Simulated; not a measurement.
# Be8, r2SCAN: a self-consistent calculation at fixed positions

Program: an electronic-structure code (development build), plane waves with its own PAW datasets. The cell is a slab in vacuum. It was generated, and needn't be a real material.

## Input

Lengths are in Å, energies in eV and positions fractional. Keys for the starting density, mixing and convergence are left out.

```yaml
crystal:
  lattice:
    - [2.273611, 0.0, 0.0]
    - [-1.120609, 1.965038, 0.0]
    - [0.0, 0.0, 29.80928425]
  atoms:
    - { symbol: Be, position: [0.324771, 0.602305, 0.28514606] }
    - { symbol: Be, position: [0.319139, 0.661075, 0.41747035] }
    - { symbol: Be, position: [0.327719, 0.641779, 0.54024137] }
    - { symbol: Be, position: [0.292025, 0.653247, 0.65925436] }
    - { symbol: Be, position: [0.603554, 0.27301, 0.36545587] }
    - { symbol: Be, position: [0.518053, 0.304578, 0.47882329] }
    - { symbol: Be, position: [0.599416, 0.326485, 0.59016746] }
    - { symbol: Be, position: [0.788129, 0.362082, 0.71485394] }
kpoints:
  mp_grid: { grid: [9, 9, 1], shift: [0.0, 0.5, 0.0] }
magnetization:
  spin_polarized: false
scf:
  occupations: { method: fermi_dirac }
  lower_state_search: "off"
hamiltonian:
  pseudopotentials: { kind: paw }
  xc: r2scan
efield:
  axis: 3
  dipole_correction: true
basis:
  ecutwfc: 500
```

## Result

- Free energy: -744.4038 eV per cell, -93.0505 eV per atom (its zero depends on the PAW datasets)
- Energy extrapolated to zero smearing: -744.3829 eV per cell
- Valence electrons: 16
- k-points at the start of the run: 41
- Spin: not polarised

Electrons near each atom are the smooth valence density's integral over a sphere (radii in Å: Be 1.31). The spheres may overlap, only waves up to 11 Å⁻¹ are summed, and the values aren't ionic charges.

| Atom | Electrons |
|---|---|
| Be 1 | 1.82 |
| Be 2 | 2.55 |
| Be 3 | 2.62 |
| Be 4 | 2.33 |
| Be 5 | 2.32 |
| Be 6 | 2.32 |
| Be 7 | 2.49 |
| Be 8 | 2.16 |

Long-wave Fourier components of the smooth valence density, as its integral over the cell times exp(-iG·r), in electrons:

| h k l | d, Å | Re | Im |
|---|---|---|---|
| 0 0 1 | 29.809 | -10.5 | 0.50 |
| 0 0 2 | 14.905 | 0.81 | -0.34 |
| 0 0 3 | 9.936 | 2.70 | -0.25 |
| 0 0 4 | 7.452 | -0.16 | 0.48 |
| 0 0 5 | 5.962 | -1.28 | 0.08 |
| 0 0 6 | 4.968 | -0.52 | -0.92 |
| 0 0 7 | 4.258 | 1.70 | 1.15 |
| 0 0 8 | 3.726 | -0.41 | -0.45 |
| 0 0 9 | 3.312 | -0.88 | -0.56 |
| 0 0 10 | 2.981 | 0.40 | 1.01 |
| 0 0 11 | 2.710 | 0.51 | -0.68 |
| 0 0 12 | 2.484 | -0.37 | 0.12 |
| 0 0 13 | 2.293 | -0.28 | 0.10 |
| 0 0 14 | 2.129 | 0.37 | 0.00 |

This state isn't known to be the ground state.
